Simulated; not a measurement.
# Pr2Ag4, PBE +U with spin-orbit coupling: a self-consistent calculation at fixed positions

Program: an electronic-structure code (development build), plane waves with its own PAW datasets. The cell matches entry 1509705 of the Crystallography Open Database, at 0.993 times its volume per atom.

## Input

Lengths are in Å, energies in eV and positions fractional. Keys for the starting density, mixing and convergence are left out.

```yaml
crystal:
  lattice:
    - [2.38294, 4.12737, 0.0]
    - [-4.76588, 8.25474, 0.0]
    - [0.0, 0.0, 6.851015]
  atoms:
    - { symbol: Pr, position: [0.0, 0.0, 0.0], spin: 2, spin_axis: [0.70489, -0.17866, 0.68644] }
    - { symbol: Pr, position: [0.0, 0.5, 0.0], spin: 2, spin_axis: [0.70489, -0.17866, 0.68644] }
    - { symbol: Ag, position: [0.3333, 0.1667, 0.5] }
    - { symbol: Ag, position: [0.3333, 0.6667, 0.5] }
    - { symbol: Ag, position: [0.6666, 0.33335, 0.5] }
    - { symbol: Ag, position: [0.6666, 0.83335, 0.5] }
kpoints:
  mp_grid: { grid: [4, 2, 3], shift: [0.0, 0.5, 0.5] }
magnetization:
  noncollinear: true
  spin_orbit: true
scf:
  occupations: { method: fermi_dirac, width: 0.0147 }
hamiltonian:
  pseudopotentials: { kind: paw_fr }
  xc: pbe
  hubbard:
    sites: [{ species: Pr, l: f, u_eff: 3.25 }]
    projectors: all-electron-ortho-atomic
basis:
  ecutwfc: 420
```

## Result

- Free energy: -44249.0569 eV per cell, -7374.8428 eV per atom (its zero depends on the PAW datasets)
- Energy extrapolated to zero smearing: -44249.0550 eV per cell
- Valence electrons: 102
- k-points at the start of the run: 24
- Spin: spinor wavefunctions
- Total spin moment of the cell: about (0.2, 0.1, 6.1) μB

Electrons near each atom are the smooth valence density's integral over a sphere (radii in Å: Pr 1.40, Ag 1.40). The spheres may overlap, only waves up to 11 Å⁻¹ are summed, and the values aren't ionic charges. The spin moments are the program's own, under a smooth weight round each atom that overlaps its neighbours', so an atom can show some of a neighbour's spin and they needn't add up to the total.

| Atom | Electrons | Spin moment (x, y, z), μB |
|---|---|---|
| Pr 1 | 10.41 | 0.07, 0.06, 2.53 |
| Pr 2 | 10.41 | 0.07, 0.06, 2.53 |
| Ag 3 | 17.94 | 0.00, 0.00, 0.00 |
| Ag 4 | 17.94 | 0.00, 0.00, 0.00 |
| Ag 5 | 17.94 | 0.00, 0.00, 0.00 |
| Ag 6 | 17.94 | 0.00, 0.00, 0.00 |

Eigenvalues of the Hubbard occupation matrices (spin and orbital together):

- Pr 1 4f: 0.00 0.00 0.00 0.00 0.00 0.00 0.00 0.00 0.00 0.00 0.00 0.96 0.99 0.99
- Pr 2 4f: 0.00 0.00 0.00 0.00 0.00 0.00 0.00 0.00 0.00 0.00 0.00 0.96 0.99 0.99

Long-wave Fourier components of the smooth valence density, as its integral over the cell times exp(-iG·r), in electrons:

| h k l | d, Å | Re | Im |
|---|---|---|---|
| 0 0 1 | 6.851 | -48.7 | 0.00 |
| 0 2 0 | 4.127 | -14.4 | 0.01 |
| 1 0 0 | 4.127 | -14.4 | -0.01 |
| 1 2 0 | 4.127 | -14.4 | 0.00 |
| 0 2 1 | 3.535 | 42.0 | -0.01 |
| 0 2 -1 | 3.535 | 42.0 | -0.01 |
| 1 0 1 | 3.535 | 42.0 | 0.01 |
| 1 0 -1 | 3.535 | 42.0 | 0.01 |
| 1 2 1 | 3.535 | 41.9 | 0.00 |
| 1 2 -1 | 3.535 | 41.9 | 0.00 |
| 0 0 2 | 3.425 | 68.6 | 0.00 |
| 0 2 2 | 2.636 | -12.8 | 0.01 |
| 0 2 -2 | 2.636 | -12.8 | 0.01 |
| 1 0 2 | 2.636 | -12.8 | -0.01 |

This state isn't known to be the ground state. An open f shell has many self-consistent states, and a run often ends in a higher one.
